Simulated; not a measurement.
# Si4Ho2, PBE: a self-consistent calculation at fixed positions

Program: an electronic-structure code (development build), plane waves with its own PAW datasets. The cell is a known structure type with other elements put in, at an estimated volume. It was generated, and needn't be a real material.

## Input

Lengths are in Å, energies in eV and positions fractional. Keys for the starting density, mixing and convergence are left out.

```yaml
crystal:
  lattice:
    - [0.0, 4.01149024, 0.0]
    - [4.01149024, 0.0, 0.0]
    - [2.00574462, 2.00574462, -6.93693525]
  atoms:
    - { symbol: Si, position: [0.417, 0.417, 0.166] }
    - { symbol: Si, position: [0.167, 0.667, 0.666] }
    - { symbol: Si, position: [0.333, 0.833, 0.334] }
    - { symbol: Si, position: [0.583, 0.583, 0.834] }
    - { symbol: Ho, position: [0.0, 0.0, 0.0], spin: 4.0 }
    - { symbol: Ho, position: [0.75, 0.25, 0.5], spin: -4.0 }
kpoints:
  mp_grid: { grid: [5, 5, 3], shift: [0.0, 0.0, 0.5] }
magnetization:
  spin_polarized: true
scf:
  occupations: { method: gaussian, width: 0.2301 }
hamiltonian:
  pseudopotentials: { kind: paw }
  xc: pbe
basis:
  ecutwfc: 420
```

## Result

- Free energy: -25185.1857 eV per cell, -4197.5310 eV per atom (its zero depends on the PAW datasets)
- Energy extrapolated to zero smearing: -25185.1066 eV per cell
- Valence electrons: 58
- k-points at the start of the run: 38 (the crystal's symmetry wasn't imposed)
- Spin: collinear
- Total spin moment of the cell: about 0.0 μB

Electrons near each atom are the smooth valence density's integral over a sphere (radii in Å: Si 1.40, Ho 1.40). The spheres may overlap, only waves up to 11 Å⁻¹ are summed, and the values aren't ionic charges. The spin moments are the program's own, from other spheres that don't overlap.

| Atom | Electrons | Spin moment, μB |
|---|---|---|
| Si 1 | 3.69 | -0.01 |
| Si 2 | 3.69 | 0.01 |
| Si 3 | 3.69 | 0.01 |
| Si 4 | 3.69 | -0.01 |
| Ho 5 | 18.96 | 3.53 |
| Ho 6 | 18.96 | -3.53 |

Long-wave Fourier components of the smooth valence density, as its integral over the cell times exp(-iG·r), in electrons:

| h k l | d, Å | Re | Im |
|---|---|---|---|
| 0 1 0 | 3.854 | 12.4 | -12.4 |
| 1 0 0 | 3.854 | 12.4 | 12.4 |
| 0 1 1 | 3.854 | 12.4 | 12.4 |
| 1 0 1 | 3.854 | 12.4 | -12.4 |
| 0 0 2 | 3.469 | 26.6 | 0.00 |
| 0 1 -1 | 3.030 | 13.6 | 13.6 |
| 1 0 -1 | 3.030 | 13.5 | -13.5 |
| 0 1 2 | 3.030 | 13.6 | -13.6 |
| 1 0 2 | 3.030 | 13.6 | 13.6 |
| 1 1 0 | 2.626 | 25.8 | 0.00 |
| 1 -1 1 | 2.626 | 25.8 | 0.00 |
| 1 -1 -1 | 2.626 | 25.8 | 0.00 |
| 1 1 2 | 2.626 | 25.8 | 0.00 |
| 0 1 -2 | 2.282 | 11.3 | -11.3 |

This state isn't known to be the ground state. An open f shell has many self-consistent states, and a run often ends in a higher one.
